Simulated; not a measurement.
# ClIn2O4Tm, a composed functional: a self-consistent calculation at fixed positions

Program: an electronic-structure code (development build), plane waves with its own PAW datasets. The cell is a known structure type with other elements put in, at an estimated volume. It was generated, and needn't be a real material.

## Input

Lengths are in Å, energies in eV and positions fractional. Keys for the starting density, mixing and convergence are left out.

```yaml
crystal:
  lattice:
    - [3.751673, 0.0, 0.0]
    - [0.0, 3.751673, 0.0]
    - [0.0, 0.0, 8.67939]
  atoms:
    - { symbol: Cl, position: [0.0, 0.0, 0.5] }
    - { symbol: In, position: [0.5, 0.5, 0.7197] }
    - { symbol: In, position: [0.5, 0.5, 0.2803] }
    - { symbol: O, position: [0.5, 0.0, 0.849] }
    - { symbol: O, position: [0.0, 0.5, 0.849] }
    - { symbol: O, position: [0.5, 0.0, 0.151] }
    - { symbol: O, position: [0.0, 0.5, 0.151] }
    - { symbol: Tm, position: [0.0, 0.0, 0.0] }
kpoints:
  mp_grid: { grid: [5, 5, 2], shift: [0.0, 0.0, 0.5] }
magnetization:
  spin_polarized: false
scf:
  occupations: { method: cold, width: 0.1435 }
  lower_state_search: "off"
hamiltonian:
  pseudopotentials: { kind: paw }
  xc: { exchange: { b88: 0.27, pbe: 0.73 }, correlation: lyp }
basis:
  ecutwfc: 420
```

## Result

- Free energy: -27468.0418 eV per cell, -3433.5052 eV per atom (its zero depends on the PAW datasets)
- Energy extrapolated to zero smearing: -27468.0509 eV per cell
- Valence electrons: 80
- k-points at the start of the run: 6
- Spin: not polarised

Electrons near each atom are the smooth valence density's integral over a sphere (radii in Å: Cl 1.28, In 1.40, O 0.95, Tm 1.40). The spheres may overlap, only waves up to 11 Å⁻¹ are summed, and the values aren't ionic charges.

| Atom | Electrons |
|---|---|
| Cl 1 | 6.14 |
| In 2 | 11.42 |
| In 3 | 11.42 |
| O 4 | 5.67 |
| O 5 | 5.67 |
| O 6 | 5.67 |
| O 7 | 5.67 |
| Tm 8 | 21.06 |

Long-wave Fourier components of the smooth valence density, as its integral over the cell times exp(-iG·r), in electrons:

| h k l | d, Å | Re | Im |
|---|---|---|---|
| 0 0 1 | 8.679 | 24.3 | 0.00 |
| 0 0 2 | 4.340 | -1.07 | 0.00 |
| 0 1 0 | 3.752 | 4.53 | 0.00 |
| 1 0 0 | 3.752 | 4.53 | 0.00 |
| 0 1 1 | 3.444 | 15.9 | 0.00 |
| 0 1 -1 | 3.444 | 15.9 | 0.00 |
| 1 0 1 | 3.444 | 15.9 | 0.00 |
| 1 0 -1 | 3.444 | 15.9 | 0.00 |
| 0 0 3 | 2.893 | 2.91 | 0.00 |
| 0 1 2 | 2.838 | 31.7 | 0.00 |
| 0 1 -2 | 2.838 | 31.7 | 0.00 |
| 1 0 2 | 2.838 | 31.7 | 0.00 |
| 1 0 -2 | 2.838 | 31.7 | 0.00 |
| 1 1 0 | 2.653 | 14.2 | 0.00 |

This state isn't known to be the ground state.
